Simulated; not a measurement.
# NdCo5, r2SCAN: a self-consistent calculation at fixed positions

Program: an electronic-structure code (development build), plane waves with its own PAW datasets. The cell matches entry 1523965 of the Crystallography Open Database, at 1.045 times its volume per atom.

## Input

Lengths are in Å, energies in eV and positions fractional. Keys for the starting density, mixing and convergence are left out.

```yaml
crystal:
  lattice:
    - [5.10038652, 0.0, 0.0]
    - [-2.55019326, 4.41706056, 0.0]
    - [0.0, 0.0, 4.02875736]
  atoms:
    - { symbol: Nd, position: [0.0, 0.0, 0.0], spin: 3.0 }
    - { symbol: Co, position: [0.5, 0.0, 0.5], spin: -3.0 }
    - { symbol: Co, position: [0.5, 0.5, 0.5], spin: 3.0 }
    - { symbol: Co, position: [0.0, 0.5, 0.5], spin: -3.0 }
    - { symbol: Co, position: [0.3333, 0.6667, 0.0], spin: 3.0 }
    - { symbol: Co, position: [0.6666, 0.3333, 0.0], spin: -3.0 }
kpoints:
  mp_grid: { grid: [4, 4, 5], shift: [0.0, 0.0, 0.0] }
magnetization:
  spin_polarized: true
scf:
  occupations: { method: fermi_dirac }
hamiltonian:
  pseudopotentials: { kind: paw }
  xc: r2scan
basis:
  ecutwfc: 500
```

## Result

- Free energy: -33003.1359 eV per cell, -5500.5227 eV per atom (its zero depends on the PAW datasets)
- Energy extrapolated to zero smearing: -33003.0309 eV per cell
- Valence electrons: 99
- k-points at the start of the run: 42 (the crystal's symmetry wasn't imposed)
- Spin: collinear
- Total spin moment of the cell: about -4.6 μB

Electrons near each atom are the smooth valence density's integral over a sphere (radii in Å: Nd 1.40, Co 1.39). The spheres may overlap, only waves up to 11 Å⁻¹ are summed, and the values aren't ionic charges. The spin moments are the program's own, from other spheres that don't overlap.

| Atom | Electrons | Spin moment, μB |
|---|---|---|
| Nd 1 | 11.61 | 3.38 |
| Co 2 | 16.74 | -1.87 |
| Co 3 | 16.74 | -1.87 |
| Co 4 | 16.75 | -1.86 |
| Co 5 | 16.71 | -1.88 |
| Co 6 | 16.71 | -1.88 |

Long-wave Fourier components of the smooth valence density, as its integral over the cell times exp(-iG·r), in electrons:

| h k l | d, Å | Re | Im |
|---|---|---|---|
| 1 0 0 | 4.417 | -19.8 | 0.00 |
| 1 -1 0 | 4.417 | -19.8 | 0.00 |
| 0 1 0 | 4.417 | -19.8 | 0.00 |
| 0 0 1 | 4.029 | -5.33 | 0.00 |
| 1 0 1 | 2.977 | 6.48 | 0.00 |
| 1 0 -1 | 2.977 | 6.49 | 0.00 |
| 1 -1 1 | 2.977 | 6.50 | 0.00 |
| 1 -1 -1 | 2.977 | 6.50 | 0.00 |
| 0 1 1 | 2.977 | 6.51 | 0.00 |
| 0 1 -1 | 2.977 | 6.51 | 0.00 |
| 2 -1 0 | 2.550 | 16.5 | 0.01 |
| 1 1 0 | 2.550 | 16.5 | 0.01 |
| 1 -2 0 | 2.550 | 16.6 | 0.01 |
| 2 0 0 | 2.208 | 24.6 | -0.01 |

This state isn't known to be the ground state. An open f shell has many self-consistent states, and a run often ends in a higher one.
